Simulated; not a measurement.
# Dy2S4Cs2, PBE: a self-consistent calculation at fixed positions

Program: an electronic-structure code (development build), plane waves with its own PAW datasets. The cell is a known structure type with other elements put in, at an estimated volume. It was generated, and needn't be a real material.

## Input

Lengths are in Å, energies in eV and positions fractional. Keys for the starting density, mixing and convergence are left out.

```yaml
crystal:
  lattice:
    - [2.09340658, 3.62588363, 0.0]
    - [-2.09340658, 3.62588363, 0.0]
    - [0.0, -4.83451218, 15.41465065]
  atoms:
    - { symbol: Dy, position: [0.5, 0.5, 0.25], spin: 5.0 }
    - { symbol: Dy, position: [0.5, 0.5, 0.75], spin: -5.0 }
    - { symbol: S, position: [0.2321, 0.2321, 0.34815] }
    - { symbol: S, position: [0.2321, 0.2321, 0.84815] }
    - { symbol: S, position: [0.7679, 0.7679, 0.15185] }
    - { symbol: S, position: [0.7679, 0.7679, 0.65185] }
    - { symbol: Cs, position: [0.0, 0.0, 0.0] }
    - { symbol: Cs, position: [0.0, 0.0, 0.5] }
kpoints:
  mp_grid: { grid: [5, 5, 2], shift: [0.0, 0.0, 0.0] }
magnetization:
  spin_polarized: true
scf:
  occupations: { method: fermi_dirac }
hamiltonian:
  pseudopotentials: { kind: paw }
  xc: pbe
basis:
  ecutwfc: 420
```

## Result

- Free energy: -36174.4364 eV per cell, -4521.8045 eV per atom (its zero depends on the PAW datasets)
- Energy extrapolated to zero smearing: -36174.2859 eV per cell
- Valence electrons: 82
- k-points at the start of the run: 18
- Spin: collinear
- Total spin moment of the cell: about 0.0 μB

Electrons near each atom are the smooth valence density's integral over a sphere (radii in Å: Dy 1.40, S 1.32, Cs 1.40). The spheres may overlap, only waves up to 11 Å⁻¹ are summed, and the values aren't ionic charges. The spin moments are the program's own, from other spheres that don't overlap.

| Atom | Electrons | Spin moment, μB |
|---|---|---|
| Dy 1 | 17.64 | 4.81 |
| Dy 2 | 17.64 | -4.81 |
| S 3 | 5.34 | 0.05 |
| S 4 | 5.34 | -0.05 |
| S 5 | 5.34 | 0.05 |
| S 6 | 5.34 | -0.05 |
| Cs 7 | 6.72 | 0.00 |
| Cs 8 | 6.72 | 0.00 |

Long-wave Fourier components of the smooth valence density, as the integral over the cell of the density times exp(-iG·r), in electrons:

| h k l | d, Å | Re | Im |
|---|---|---|---|
| 0 0 2 | 7.707 | -28.8 | 0.00 |
| 0 0 4 | 3.854 | 26.2 | 0.00 |
| 1 0 0 | 3.582 | -18.1 | 0.00 |
| 0 1 0 | 3.582 | -18.1 | 0.00 |
| 1 1 -2 | 3.582 | -18.1 | 0.00 |
| 1 0 -2 | 3.460 | 22.1 | 0.00 |
| 1 1 0 | 3.460 | 22.1 | 0.00 |
| 0 1 -2 | 3.460 | 22.1 | 0.00 |
| 0 1 2 | 3.072 | 41.9 | 0.00 |
| 1 0 2 | 3.072 | 41.9 | 0.00 |
| 1 1 -4 | 3.072 | 41.9 | 0.00 |
| 0 1 -4 | 2.853 | -13.6 | 0.00 |
| 1 0 -4 | 2.853 | -13.6 | 0.00 |
| 1 1 2 | 2.853 | -13.6 | 0.00 |

This state isn't known to be the ground state. An open f shell has many self-consistent states, and a run often ends in a higher one.
